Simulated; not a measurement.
# In4K4Ca, PBEsol with spin-orbit coupling: a self-consistent calculation at fixed positions

Program: an electronic-structure code (development build), plane waves with its own PAW datasets. The cell is a crystal's, with a point defect. It was generated, and needn't be a real material.

## Input

Lengths are in Å, energies in eV and positions fractional. Keys for the starting density, mixing and convergence are left out.

```yaml
crystal:
  lattice:
    - [4.622553, 0.081209, -0.033003]
    - [-2.240947, 3.964398, -0.031132]
    - [-0.141029, -0.235035, 19.762231]
  atoms:
    - { symbol: In, position: [0.315722, 0.657919, 0.174735] }
    - { symbol: In, position: [0.66488, 0.325667, 0.668617] }
    - { symbol: In, position: [0.337811, 0.66657, 0.331596] }
    - { symbol: In, position: [0.661099, 0.324287, 0.828136] }
    - { symbol: K, position: [0.334464, 0.674279, 0.602562] }
    - { symbol: K, position: [0.677262, 0.330369, 0.102728] }
    - { symbol: K, position: [0.33224, 0.664715, 0.891942] }
    - { symbol: K, position: [0.671132, 0.346529, 0.395198] }
    - { symbol: Ca, position: [0.997958, 0.99849, 0.503341] }
kpoints:
  mp_grid: { grid: [5, 5, 1], shift: [0.5, 0.0, 0.5] }
magnetization:
  noncollinear: true
  spin_orbit: true
scf:
  occupations: { method: fermi_dirac }
hamiltonian:
  pseudopotentials: { kind: paw_fr }
  xc: pbesol
basis:
  ecutwfc: 420
```

## Result

- Free energy: -29960.6628 eV per cell, -3328.9625 eV per atom (its zero depends on the PAW datasets)
- Energy extrapolated to zero smearing: -29960.5395 eV per cell
- Valence electrons: 98
- k-points at the start of the run: 13
- Spin: spinor wavefunctions, with every site's spin moment under 0.01 μB

Electrons near each atom are the smooth valence density's integral over a sphere (radii in Å: In 1.40, K 1.40, Ca 1.40). The spheres may overlap, only waves up to 11 Å⁻¹ are summed, and the values aren't ionic charges.

| Atom | Electrons |
|---|---|
| In 1 | 11.39 |
| In 2 | 11.39 |
| In 3 | 11.40 |
| In 4 | 11.41 |
| K 5 | 7.98 |
| K 6 | 7.90 |
| K 7 | 7.92 |
| K 8 | 7.98 |
| Ca 9 | 8.37 |

Long-wave Fourier components of the smooth valence density, as its integral over the cell times exp(-iG·r), in electrons:

| h k l | d, Å | Re | Im |
|---|---|---|---|
| 0 0 1 | 19.757 | -10.6 | 0.24 |
| 0 0 2 | 9.878 | -9.13 | 0.08 |
| 0 0 3 | 6.585 | -8.86 | 0.91 |
| 0 0 4 | 4.939 | -33.3 | -1.48 |
| 1 0 0 | 4.063 | -23.5 | -0.19 |
| 0 1 0 | 4.002 | -23.8 | -0.38 |
| 1 0 -1 | 3.999 | 9.47 | 1.04 |
| 1 0 1 | 3.961 | -20.8 | -1.18 |
| 0 0 5 | 3.951 | -4.47 | -0.40 |
| 1 -1 0 | 3.942 | -24.9 | 0.16 |
| 0 1 -1 | 3.941 | -21.8 | -2.47 |
| 0 1 1 | 3.905 | 9.01 | 0.71 |
| 1 -1 -1 | 3.866 | -21.7 | 0.02 |
| 1 -1 1 | 3.866 | 7.86 | -0.18 |

This state isn't known to be the ground state.
